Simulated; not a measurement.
# Co4Sc3ZnP4, PBE: a self-consistent calculation at fixed positions

Program: an electronic-structure code (development build), plane waves with its own PAW datasets. The cell is a crystal's, with a point defect. It was generated, and needn't be a real material.

## Input

Lengths are in Å, energies in eV and positions fractional. Keys for the starting density, mixing and convergence are left out.

```yaml
crystal:
  lattice:
    - [6.071887, 0.032167, -0.036101]
    - [0.018836, 3.592808, 0.049741]
    - [-0.040686, 0.095734, 6.808153]
  atoms:
    - { symbol: Co, position: [0.137654, 0.238496, 0.443439] }
    - { symbol: Co, position: [0.358533, 0.757171, 0.939695] }
    - { symbol: Co, position: [0.629913, 0.265348, 0.054888] }
    - { symbol: Co, position: [0.85564, 0.743989, 0.566035] }
    - { symbol: Sc, position: [0.057442, 0.25309, 0.827383] }
    - { symbol: Zn, position: [0.481853, 0.756081, 0.343468] }
    - { symbol: Sc, position: [0.551211, 0.240099, 0.650443] }
    - { symbol: Sc, position: [0.972292, 0.745507, 0.160185] }
    - { symbol: P, position: [0.788347, 0.189163, 0.378583] }
    - { symbol: P, position: [0.691276, 0.734818, 0.870884] }
    - { symbol: P, position: [0.301091, 0.258172, 0.131087] }
    - { symbol: P, position: [0.237343, 0.746424, 0.654406] }
kpoints:
  mp_grid: { grid: [3, 5, 3], shift: [0.5, 0.5, 0.0] }
magnetization:
  spin_polarized: false
scf:
  occupations: { method: fermi_dirac }
  lower_state_search: "off"
hamiltonian:
  pseudopotentials: { kind: paw }
  xc: pbe
basis:
  ecutwfc: 420
```

## Result

- Free energy: -33262.2700 eV per cell, -2771.8558 eV per atom (its zero depends on the PAW datasets)
- Energy extrapolated to zero smearing: -33262.1377 eV per cell
- Valence electrons: 133
- k-points at the start of the run: 23
- Spin: not polarised

Electrons near each atom are the smooth valence density's integral over a sphere (radii in Å: Co 1.39, Sc 1.40, Zn 1.40, P 1.39). The spheres may overlap, only waves up to 11 Å⁻¹ are summed, and the values aren't ionic charges.

| Atom | Electrons |
|---|---|
| Co 1 | 17.24 |
| Co 2 | 17.84 |
| Co 3 | 17.55 |
| Co 4 | 17.46 |
| Sc 5 | 10.14 |
| Zn 6 | 11.49 |
| Sc 7 | 10.21 |
| Sc 8 | 9.91 |
| P 9 | 5.49 |
| P 10 | 5.53 |
| P 11 | 5.39 |
| P 12 | 5.41 |

Long-wave Fourier components of the smooth valence density, as its integral over the cell times exp(-iG·r), in electrons:

| h k l | d, Å | Re | Im |
|---|---|---|---|
| 0 0 1 | 6.806 | -1.47 | 1.00 |
| 1 0 0 | 6.071 | -3.78 | -0.44 |
| 1 0 -1 | 4.558 | -19.9 | -4.31 |
| 1 0 1 | 4.503 | -18.9 | -1.00 |
| 0 1 0 | 3.592 | 0.76 | 2.07 |
| 0 0 2 | 3.403 | 25.6 | 0.75 |
| 0 1 1 | 3.214 | -3.16 | -0.44 |
| 0 1 -1 | 3.140 | -1.77 | 0.33 |
| 1 1 0 | 3.106 | -0.90 | -3.70 |
| 1 -1 0 | 3.077 | 1.01 | 0.41 |
| 2 0 0 | 3.036 | 9.47 | -4.19 |
| 1 0 -2 | 2.984 | -27.1 | 3.59 |
| 1 0 2 | 2.953 | 23.3 | -2.10 |
| 1 1 1 | 2.845 | 27.1 | 1.40 |

This state isn't known to be the ground state.
